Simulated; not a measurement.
# ScBi, PBE: a self-consistent calculation at fixed positions

Program: an electronic-structure code (development build), plane waves with its own PAW datasets. The system is an isolated atom, molecule or cluster in a periodic box.

## Input

Lengths are in Å, energies in eV and positions fractional. Keys for the starting density, mixing and convergence are left out.

```yaml
crystal:
  lattice:
    - [10.675316, 0.0, 0.0]
    - [0.0, 10.263849, 0.0]
    - [0.0, 0.0, 13.761405]
  atoms:
    - { symbol: Sc, position: [0.517018255, 0.488870091, 0.367551119], spin: 1.0 }
    - { symbol: Bi, position: [0.482981745, 0.511129909, 0.632448881], spin: 3.0 }
kpoints:
  mp_grid: { grid: [1, 1, 1], shift: [0.0, 0.0, 0.0] }
magnetization:
  spin_polarized: true
scf:
  occupations: { method: fermi_dirac }
hamiltonian:
  pseudopotentials: { kind: paw }
  xc: pbe
basis:
  ecutwfc: 420
```

## Result

- Free energy: -14526.7703 eV per cell, -7263.3852 eV per atom (its zero depends on the PAW datasets)
- Energy extrapolated to zero smearing: -14526.7115 eV per cell
- Valence electrons: 26
- k-points at the start of the run: 1
- Spin: collinear
- Total spin moment of the cell: about 3.8 μB

Electrons near each atom are the smooth valence density's integral over a sphere (radii in Å: Sc 1.40, Bi 1.40). The spheres may overlap, only waves up to 11 Å⁻¹ are summed, and the values aren't ionic charges. The spin moments are the program's own, from other spheres that don't overlap.

| Atom | Electrons | Spin moment, μB |
|---|---|---|
| Sc 1 | 9.27 | 1.16 |
| Bi 2 | 12.68 | 1.25 |

Long-wave Fourier components of the smooth valence density, as its integral over the cell times exp(-iG·r), in electrons:

| h k l | d, Å | Re | Im |
|---|---|---|---|
| 0 0 1 | 13.761 | -16.9 | 3.11 |
| 1 0 0 | 10.675 | -24.3 | -0.44 |
| 0 1 0 | 10.264 | -24.2 | 0.29 |
| 1 0 1 | 8.435 | 17.7 | -2.60 |
| 1 0 -1 | 8.435 | 14.0 | 3.15 |
| 0 1 1 | 8.227 | 14.6 | -3.05 |
| 0 1 -1 | 8.227 | 17.0 | 2.69 |
| 1 1 0 | 7.399 | 22.9 | 0.14 |
| 1 -1 0 | 7.399 | 22.5 | 0.67 |
| 0 0 2 | 6.881 | -1.90 | -3.57 |
| 1 1 1 | 6.517 | -15.6 | 2.59 |
| 1 1 -1 | 6.517 | -14.4 | -2.76 |
| 1 -1 1 | 6.517 | -17.6 | 2.21 |
| 1 -1 -1 | 6.517 | -11.9 | -3.05 |

This state isn't known to be the ground state.
